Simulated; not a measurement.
# Mo4Ge8, PBE: a self-consistent calculation at fixed positions

Program: an electronic-structure code (development build), plane waves with its own PAW datasets. The cell is a crystal's, with a point defect. It was generated, and needn't be a real material.

## Input

Lengths are in Å, energies in eV and positions fractional. Keys for the starting density, mixing and convergence are left out.

```yaml
crystal:
  lattice:
    - [6.265324, 0.026669, 0.056047]
    - [0.01451, 3.398101, -0.006011]
    - [0.075832, -0.014947, 8.47731]
  atoms:
    - { symbol: Mo, position: [0.876459, 0.264734, 0.033228] }
    - { symbol: Ge, position: [0.641656, 0.729882, 0.542991] }
    - { symbol: Ge, position: [0.36242, 0.237179, 0.461096] }
    - { symbol: Ge, position: [0.132543, 0.745072, 0.971478] }
    - { symbol: Mo, position: [0.252001, 0.235728, 0.178174] }
    - { symbol: Mo, position: [0.249272, 0.715804, 0.672805] }
    - { symbol: Mo, position: [0.747189, 0.263217, 0.322674] }
    - { symbol: Ge, position: [0.743503, 0.752613, 0.832369] }
    - { symbol: Ge, position: [0.937042, 0.275921, 0.618015] }
    - { symbol: Ge, position: [0.56136, 0.761674, 0.134573] }
    - { symbol: Ge, position: [0.426814, 0.257335, 0.865124] }
    - { symbol: Ge, position: [0.061329, 0.751394, 0.369076] }
kpoints:
  mp_grid: { grid: [3, 5, 2], shift: [0.5, 0.5, 0.0] }
magnetization:
  spin_polarized: false
scf:
  occupations: { method: fermi_dirac }
  lower_state_search: "off"
hamiltonian:
  pseudopotentials: { kind: paw }
  xc: pbe
basis:
  ecutwfc: 420
```

## Result

- Free energy: -54180.2413 eV per cell, -4515.0201 eV per atom (its zero depends on the PAW datasets)
- Energy extrapolated to zero smearing: -54180.1324 eV per cell
- Valence electrons: 168
- k-points at the start of the run: 16
- Spin: not polarised

Electrons near each atom are the smooth valence density's integral over a sphere (radii in Å: Mo 1.40, Ge 1.40). The spheres may overlap, only waves up to 11 Å⁻¹ are summed, and the values aren't ionic charges.

| Atom | Electrons |
|---|---|
| Mo 1 | 13.14 |
| Ge 2 | 13.42 |
| Ge 3 | 13.51 |
| Ge 4 | 13.72 |
| Mo 5 | 13.03 |
| Mo 6 | 12.97 |
| Mo 7 | 12.99 |
| Ge 8 | 13.28 |
| Ge 9 | 13.19 |
| Ge 10 | 13.27 |
| Ge 11 | 13.19 |
| Ge 12 | 13.27 |

Long-wave Fourier components of the smooth valence density, as its integral over the cell times exp(-iG·r), in electrons:

| h k l | d, Å | Re | Im |
|---|---|---|---|
| 0 0 1 | 8.476 | -0.69 | -1.06 |
| 1 0 0 | 6.264 | 0.52 | -0.94 |
| 1 0 1 | 5.082 | -0.88 | -1.55 |
| 1 0 -1 | 4.995 | 1.27 | 0.07 |
| 0 0 2 | 4.238 | 13.0 | 0.71 |
| 1 0 2 | 3.540 | 2.71 | -1.02 |
| 1 0 -2 | 3.481 | 4.42 | -1.11 |
| 0 1 0 | 3.398 | -4.59 | 3.19 |
| 0 1 -1 | 3.158 | 12.3 | 7.59 |
| 0 1 1 | 3.150 | -7.75 | -0.31 |
| 2 0 0 | 3.132 | -11.4 | -1.52 |
| 1 1 0 | 2.998 | -7.02 | -0.56 |
| 1 -1 0 | 2.976 | 2.84 | -2.50 |
| 2 0 1 | 2.955 | -11.2 | -5.11 |

This state isn't known to be the ground state.
